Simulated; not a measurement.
# SnH4, PBE: a self-consistent calculation at fixed positions

Program: an electronic-structure code (development build), plane waves with its own PAW datasets. The system is an isolated atom, molecule or cluster in a periodic box.

## Input

Lengths are in Å, energies in eV and positions fractional. Keys for the starting density, mixing and convergence are left out.

```yaml
crystal:
  lattice:
    - [10.734521, 0.0, 0.0]
    - [0.0, 10.520031, 0.0]
    - [0.0, 0.0, 10.788565]
  atoms:
    - { symbol: Sn, position: [0.466342224, 0.520006499, 0.498120008] }
    - { symbol: H, position: [0.621623426, 0.481280466, 0.520898364] }
    - { symbol: H, position: [0.426136028, 0.610233664, 0.623518826] }
    - { symbol: H, position: [0.444383003, 0.613908809, 0.376481174] }
    - { symbol: H, position: [0.378376574, 0.386091191, 0.482321871] }
kpoints:
  mp_grid: { grid: [1, 1, 1], shift: [0.0, 0.0, 0.0] }
magnetization:
  spin_polarized: false
scf:
  occupations: { method: fermi_dirac }
  lower_state_search: "off"
hamiltonian:
  pseudopotentials: { kind: paw }
  xc: pbe
basis:
  ecutwfc: 420
```

## Result

- Free energy: -6086.3263 eV per cell, -1217.2653 eV per atom (its zero depends on the PAW datasets)
- Energy extrapolated to zero smearing: -6086.3263 eV per cell
- Valence electrons: 18
- k-points at the start of the run: 1
- Spin: not polarised

Electrons near each atom are the smooth valence density's integral over a sphere (radii in Å: Sn 1.40, H 0.66). The spheres may overlap, only waves up to 11 Å⁻¹ are summed, and the values aren't ionic charges.

| Atom | Electrons |
|---|---|
| Sn 1 | 12.63 |
| H 2 | 0.65 |
| H 3 | 0.66 |
| H 4 | 0.68 |
| H 5 | 0.66 |

Long-wave Fourier components of the smooth valence density, as its integral over the cell times exp(-iG·r), in electrons:

| h k l | d, Å | Re | Im |
|---|---|---|---|
| 0 0 1 | 10.789 | -16.6 | -0.12 |
| 1 0 0 | 10.735 | -16.1 | -3.55 |
| 0 1 0 | 10.520 | -16.3 | 2.18 |
| 1 0 1 | 7.609 | 14.8 | 3.32 |
| 1 0 -1 | 7.609 | 15.0 | 3.01 |
| 0 1 1 | 7.532 | 15.1 | -1.63 |
| 0 1 -1 | 7.532 | 15.1 | -1.79 |
| 1 1 0 | 7.513 | 15.1 | 0.85 |
| 1 -1 0 | 7.513 | 14.2 | 5.17 |
| 1 1 1 | 6.166 | -13.9 | -0.99 |
| 1 1 -1 | 6.166 | -14.1 | -0.97 |
| 1 -1 1 | 6.166 | -13.2 | -4.66 |
| 1 -1 -1 | 6.166 | -13.5 | -4.24 |
| 0 0 2 | 5.394 | 13.2 | 0.22 |

This state isn't known to be the ground state.
